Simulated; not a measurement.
# MnTlI2, a composed functional: a self-consistent calculation at fixed positions

Program: an electronic-structure code (development build), plane waves with its own PAW datasets. The cell is a known structure type with other elements put in, then strained and with its atoms displaced. It was generated, and needn't be a real material.

## Input

Lengths are in Å, energies in eV and positions fractional. Keys for the starting density, mixing and convergence are left out.

```yaml
crystal:
  lattice:
    - [2.041848, 3.529654, 0.082093]
    - [-2.061099, 3.540769, 0.020102]
    - [0.11582, 0.110235, 7.629852]
  atoms:
    - { symbol: Mn, position: [0.029385, 0.98424, 0.029622] }
    - { symbol: Tl, position: [0.007935, 0.984366, 0.507039] }
    - { symbol: I, position: [0.404658, 0.332571, 0.259052] }
    - { symbol: I, position: [0.721338, 0.632251, 0.745937] }
kpoints:
  mp_grid: { grid: [5, 5, 3], shift: [0.0, 0.5, 0.5] }
magnetization:
  spin_polarized: false
scf:
  occupations: { method: fermi_dirac }
  lower_state_search: "off"
hamiltonian:
  pseudopotentials: { kind: paw }
  xc: { exchange: rpbe, correlation: pbe }
basis:
  ecutwfc: 420
```

## Result

- Free energy: -30402.7453 eV per cell, -7600.6863 eV per atom (its zero depends on the PAW datasets)
- Energy extrapolated to zero smearing: -30402.5777 eV per cell
- Valence electrons: 62
- k-points at the start of the run: 38
- Spin: not polarised

Electrons near each atom are the smooth valence density's integral over a sphere (radii in Å: Mn 1.40, Tl 1.40, I 1.40). The spheres may overlap, only waves up to 11 Å⁻¹ are summed, and the values aren't ionic charges.

| Atom | Electrons |
|---|---|
| Mn 1 | 13.92 |
| Tl 2 | 11.43 |
| I 3 | 15.15 |
| I 4 | 15.14 |

Long-wave Fourier components of the smooth valence density, as its integral over the cell times exp(-iG·r), in electrons:

| h k l | d, Å | Re | Im |
|---|---|---|---|
| 0 0 1 | 7.625 | 0.97 | -2.06 |
| 0 0 2 | 3.812 | -4.53 | -4.33 |
| 0 1 0 | 3.557 | 5.96 | 0.44 |
| 1 0 0 | 3.538 | 7.73 | 2.34 |
| 1 1 0 | 3.534 | 11.5 | 1.71 |
| 1 0 1 | 3.261 | -13.5 | 3.82 |
| 1 1 1 | 3.243 | 22.4 | -8.99 |
| 0 1 -1 | 3.238 | 20.7 | 4.28 |
| 0 1 1 | 3.209 | -13.3 | -2.98 |
| 1 1 -1 | 3.171 | -15.4 | 5.67 |
| 1 0 -1 | 3.161 | 20.2 | -6.59 |
| 1 0 2 | 2.648 | 24.1 | -10.5 |
| 1 1 2 | 2.630 | 19.2 | -6.00 |
| 0 1 -2 | 2.616 | 23.3 | 6.71 |

This state isn't known to be the ground state.
